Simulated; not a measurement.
# Ti2Ge2Se2, a composed functional: a self-consistent calculation at fixed positions

Program: an electronic-structure code (development build), plane waves with its own PAW datasets. The cell is a known structure type with other elements put in, at an estimated volume. It was generated, and needn't be a real material.

## Input

Lengths are in Å, energies in eV and positions fractional. Keys for the starting density, mixing and convergence are left out.

```yaml
crystal:
  lattice:
    - [0.0, 5.013096, 0.0]
    - [3.412355, 0.0, 0.0]
    - [1.706177, 2.506548, -6.109385]
  atoms:
    - { symbol: Ti, position: [0.11847, 0.61847, 0.76306] }
    - { symbol: Ti, position: [0.88153, 0.38153, 0.23694] }
    - { symbol: Ge, position: [0.25672, 0.0, 0.0] }
    - { symbol: Ge, position: [0.74328, 0.0, 0.0] }
    - { symbol: Se, position: [0.29073, 0.29073, 0.41854] }
    - { symbol: Se, position: [0.70927, 0.70927, 0.58146] }
kpoints:
  mp_grid: { grid: [4, 6, 3], shift: [0.0, 0.0, 0.5] }
magnetization:
  spin_polarized: false
scf:
  occupations: { method: fermi_dirac }
  lower_state_search: "off"
hamiltonian:
  pseudopotentials: { kind: paw }
  xc:
    exchange: { pbe: { weight: 1.0, kappa: 1.128, mu: 0.2524 } }
    correlation: { pbe: { weight: 1.0, beta: 0.0301 } }
basis:
  ecutwfc: 420
```

## Result

- Free energy: -24701.9474 eV per cell, -4116.9912 eV per atom (its zero depends on the PAW datasets)
- Energy extrapolated to zero smearing: -24701.8965 eV per cell
- Valence electrons: 84
- k-points at the start of the run: 38
- Spin: not polarised

Electrons near each atom are the smooth valence density's integral over a sphere (radii in Å: Ti 1.40, Ge 1.40, Se 1.40). The spheres may overlap, only waves up to 11 Å⁻¹ are summed, and the values aren't ionic charges.

| Atom | Electrons |
|---|---|
| Ti 1 | 11.12 |
| Ti 2 | 11.12 |
| Ge 3 | 13.25 |
| Ge 4 | 13.25 |
| Se 5 | 15.07 |
| Se 6 | 15.07 |

Long-wave Fourier components of the smooth valence density, as its integral over the cell times exp(-iG·r), in electrons:

| h k l | d, Å | Re | Im |
|---|---|---|---|
| 0 0 1 | 6.109 | 1.78 | 0.00 |
| 1 0 0 | 4.638 | 6.25 | 0.00 |
| 1 0 1 | 4.638 | 6.25 | 0.00 |
| 0 1 0 | 3.287 | 3.02 | 0.00 |
| 0 1 1 | 3.287 | 3.02 | 0.00 |
| 1 0 2 | 3.161 | 5.57 | 0.00 |
| 1 0 -1 | 3.161 | 5.57 | 0.00 |
| 0 0 2 | 3.055 | 16.5 | 0.00 |
| 1 1 1 | 2.821 | 6.28 | 0.00 |
| 1 -1 0 | 2.821 | 6.28 | 0.00 |
| 0 1 2 | 2.616 | 39.4 | 0.00 |
| 0 1 -1 | 2.616 | 39.4 | 0.00 |
| 1 1 0 | 2.561 | -18.8 | 0.00 |
| 1 -1 1 | 2.561 | -18.8 | 0.00 |

This state isn't known to be the ground state.
